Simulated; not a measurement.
# Ge2Zn2P4, r2SCAN: a self-consistent calculation at fixed positions

Program: an electronic-structure code (development build), plane waves with its own PAW datasets. The cell is disordered. It was generated, and needn't be a real material. It carries a charge of -1 e.

## Input

Lengths are in Å, energies in eV and positions fractional. Keys for the starting density, mixing and convergence are left out.

```yaml
crystal:
  lattice:
    - [5.720558, 0.19324, 0.227539]
    - [-0.663123, 5.529314, 1.606754]
    - [0.695911, 0.247418, 5.671181]
  atoms:
    - { symbol: Ge, position: [0.487169, 0.950348, 0.911973] }
    - { symbol: Ge, position: [0.982149, 0.008199, 0.972119] }
    - { symbol: Zn, position: [0.753161, 0.544125, 0.345462] }
    - { symbol: Zn, position: [0.741242, 0.448525, 0.876704] }
    - { symbol: P, position: [0.518182, 0.026215, 0.392807] }
    - { symbol: P, position: [0.949254, 0.913624, 0.518636] }
    - { symbol: P, position: [0.210197, 0.329972, 0.178735] }
    - { symbol: P, position: [0.296385, 0.441108, 0.667758] }
kpoints:
  mp_grid: { grid: [3, 4, 4], shift: [0.0, 0.0, 0.5] }
magnetization:
  spin_polarized: false
scf:
  occupations: { method: fermi_dirac }
  lower_state_search: "off"
hamiltonian:
  pseudopotentials: { kind: paw }
  xc: r2scan
total_charge: -1
basis:
  ecutwfc: 500
```

## Result

- Free energy: -18280.7502 eV per cell, -2285.0938 eV per atom (its zero depends on the PAW datasets)
- Energy extrapolated to zero smearing: -18280.6720 eV per cell
- Valence electrons: 73
- k-points at the start of the run: 24
- Spin: not polarised

Electrons near each atom are the smooth valence density's integral over a sphere (radii in Å: Ge 1.40, Zn 1.40, P 1.39). The spheres may overlap, only waves up to 11 Å⁻¹ are summed, and the values aren't ionic charges.

| Atom | Electrons |
|---|---|
| Ge 1 | 12.51 |
| Ge 2 | 12.62 |
| Zn 3 | 10.90 |
| Zn 4 | 10.94 |
| P 5 | 4.11 |
| P 6 | 4.14 |
| P 7 | 4.11 |
| P 8 | 4.05 |

Long-wave Fourier components of the smooth valence density, as the integral over the cell of the density times exp(-iG·r), in electrons:

| h k l | d, Å | Re | Im |
|---|---|---|---|
| 1 0 0 | 5.606 | -0.70 | 16.0 |
| 0 1 0 | 5.480 | 5.23 | -0.56 |
| 0 0 1 | 5.349 | 17.2 | 5.24 |
| 0 1 1 | 4.637 | 15.8 | 3.00 |
| 1 0 1 | 4.308 | 2.79 | -2.80 |
| 1 -1 0 | 4.196 | 3.86 | -10.9 |
| 1 1 0 | 3.690 | -1.83 | -15.2 |
| 1 1 1 | 3.683 | 4.77 | -2.35 |
| 1 0 -1 | 3.543 | -0.25 | 4.55 |
| 1 -1 -1 | 3.473 | 0.90 | 8.41 |
| 0 1 -1 | 3.333 | 13.0 | -8.66 |
| 1 -1 1 | 3.153 | -4.48 | -2.94 |
| 0 2 1 | 2.832 | 3.81 | 14.0 |
| 2 0 0 | 2.803 | 2.07 | 3.61 |

This state isn't known to be the ground state.
